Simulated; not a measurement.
# Yb2Ag6, PBE: a self-consistent calculation at fixed positions

Program: an electronic-structure code (development build), plane waves with its own PAW datasets. The cell is a known structure type with other elements put in, at an estimated volume. It was generated, and needn't be a real material.

## Input

Lengths are in Å, energies in eV and positions fractional. Keys for the starting density, mixing and convergence are left out.

```yaml
crystal:
  lattice:
    - [4.36103354, 0.0, 0.0]
    - [0.0, 8.72206708, 0.0]
    - [0.0, 0.0, 4.36103354]
  atoms:
    - { symbol: Yb, position: [0.0, 0.0, 0.0] }
    - { symbol: Yb, position: [0.0, 0.5, 0.0] }
    - { symbol: Ag, position: [0.0, 0.25, 0.5] }
    - { symbol: Ag, position: [0.0, 0.75, 0.5] }
    - { symbol: Ag, position: [0.5, 0.0, 0.5] }
    - { symbol: Ag, position: [0.5, 0.5, 0.5] }
    - { symbol: Ag, position: [0.5, 0.25, 0.0] }
    - { symbol: Ag, position: [0.5, 0.75, 0.0] }
kpoints:
  mp_grid: { grid: [4, 2, 4], shift: [0.5, 0.0, 0.5] }
magnetization:
  spin_polarized: true
scf:
  occupations: { method: fermi_dirac }
hamiltonian:
  pseudopotentials: { kind: paw }
  xc: pbe
basis:
  ecutwfc: 420
```

## Result

- Free energy: -73134.5585 eV per cell, -9141.8198 eV per atom (its zero depends on the PAW datasets)
- Energy extrapolated to zero smearing: -73134.4192 eV per cell
- Valence electrons: 162
- k-points at the start of the run: 6
- Spin: collinear, with every site's spin moment under 0.01 μB

Electrons near each atom are the smooth valence density's integral over a sphere (radii in Å: Yb 1.40, Ag 1.40). The spheres may overlap, only waves up to 11 Å⁻¹ are summed, and the values aren't ionic charges.

| Atom | Electrons |
|---|---|
| Yb 1 | 22.06 |
| Yb 2 | 22.06 |
| Ag 3 | 18.05 |
| Ag 4 | 18.05 |
| Ag 5 | 18.05 |
| Ag 6 | 18.05 |
| Ag 7 | 18.05 |
| Ag 8 | 18.05 |

Long-wave Fourier components of the smooth valence density, as its integral over the cell times exp(-iG·r), in electrons:

| h k l | d, Å | Re | Im |
|---|---|---|---|
| 0 0 1 | 4.361 | 8.03 | 0.00 |
| 0 2 0 | 4.361 | 8.08 | 0.00 |
| 1 0 0 | 4.361 | 8.03 | 0.00 |
| 0 2 1 | 3.084 | 7.68 | 0.00 |
| 0 2 -1 | 3.084 | 7.68 | 0.00 |
| 1 0 1 | 3.084 | 7.65 | 0.00 |
| 1 0 -1 | 3.084 | 7.65 | 0.00 |
| 1 2 0 | 3.084 | 7.68 | 0.00 |
| 1 -2 0 | 3.084 | 7.68 | 0.00 |
| 1 2 1 | 2.518 | 94.5 | 0.00 |
| 1 2 -1 | 2.518 | 94.5 | 0.00 |
| 1 -2 1 | 2.518 | 94.5 | 0.00 |
| 1 -2 -1 | 2.518 | 94.5 | 0.00 |
| 0 0 2 | 2.180 | 82.0 | 0.00 |

This state isn't known to be the ground state.
